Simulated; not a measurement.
# SnYbPt2, HSE06: a self-consistent calculation at fixed positions

Program: an electronic-structure code (development build), plane waves with its own PAW datasets. The cell is a known structure type with other elements put in, then strained and with its atoms displaced. It was generated, and needn't be a real material.

## Input

Lengths are in Å, energies in eV and positions fractional. Keys for the starting density, mixing and convergence are left out.

```yaml
crystal:
  lattice:
    - [-0.029381, 3.384256, 3.361404]
    - [3.355549, -0.05826, 3.390282]
    - [3.299122, 3.356707, -0.001832]
  atoms:
    - { symbol: Sn, position: [0.013704, 0.022226, 0.968677] }
    - { symbol: Yb, position: [0.56183, 0.537971, 0.464424] }
    - { symbol: Pt, position: [0.249373, 0.223107, 0.250358] }
    - { symbol: Pt, position: [0.781425, 0.766988, 0.767678] }
kpoints:
  mp_grid: { grid: [3, 3, 3], shift: [0, 0, 0] }
magnetization:
  spin_polarized: false
scf:
  occupations: { method: fermi_dirac }
hamiltonian:
  pseudopotentials: { kind: paw }
  xc: hse06
basis:
  ecutwfc: 420
```

## Result

The hybrid ran on the mesh above. Its free energy and density were then corrected to a 5×5×5 mesh, by adding the change that a PBE run showed between the two meshes.

- Free energy: -44875.0951 eV per cell, -11218.7738 eV per atom (its zero depends on the PAW datasets)
- Valence electrons: 74
- k-points at the start of the run: 14
- Spin: not polarised

Electrons near each atom are the smooth valence density's integral over a sphere (radii in Å: Sn 1.40, Yb 1.40, Pt 1.40). The spheres may overlap, only waves up to 11 Å⁻¹ are summed, and the values aren't ionic charges.

| Atom | Electrons |
|---|---|
| Sn 1 | 12.28 |
| Yb 2 | 22.35 |
| Pt 3 | 17.06 |
| Pt 4 | 17.06 |

Long-wave Fourier components of the smooth valence density, as its integral over the cell times exp(-iG·r), in electrons:

| h k l | d, Å | Re | Im |
|---|---|---|---|
| 0 1 0 | 3.950 | -4.90 | 3.22 |
| 1 0 0 | 3.905 | -4.96 | 6.04 |
| 0 0 1 | 3.862 | -7.26 | -2.34 |
| 1 1 1 | 3.860 | -15.1 | 8.03 |
| 1 0 1 | 3.399 | 2.68 | 1.78 |
| 1 1 0 | 3.377 | -0.43 | -10.9 |
| 0 1 1 | 3.341 | 2.89 | 0.86 |
| 1 -1 0 | 2.413 | 37.5 | -3.95 |
| 0 1 -1 | 2.406 | 35.7 | -6.95 |
| 2 1 1 | 2.385 | 31.5 | -14.2 |
| 1 2 1 | 2.384 | 32.9 | -10.9 |
| 1 0 -1 | 2.366 | 34.2 | -10.5 |
| 1 1 2 | 2.353 | 35.2 | -4.22 |
| 1 -1 1 | 2.066 | -6.74 | 0.43 |

This state isn't known to be the ground state.
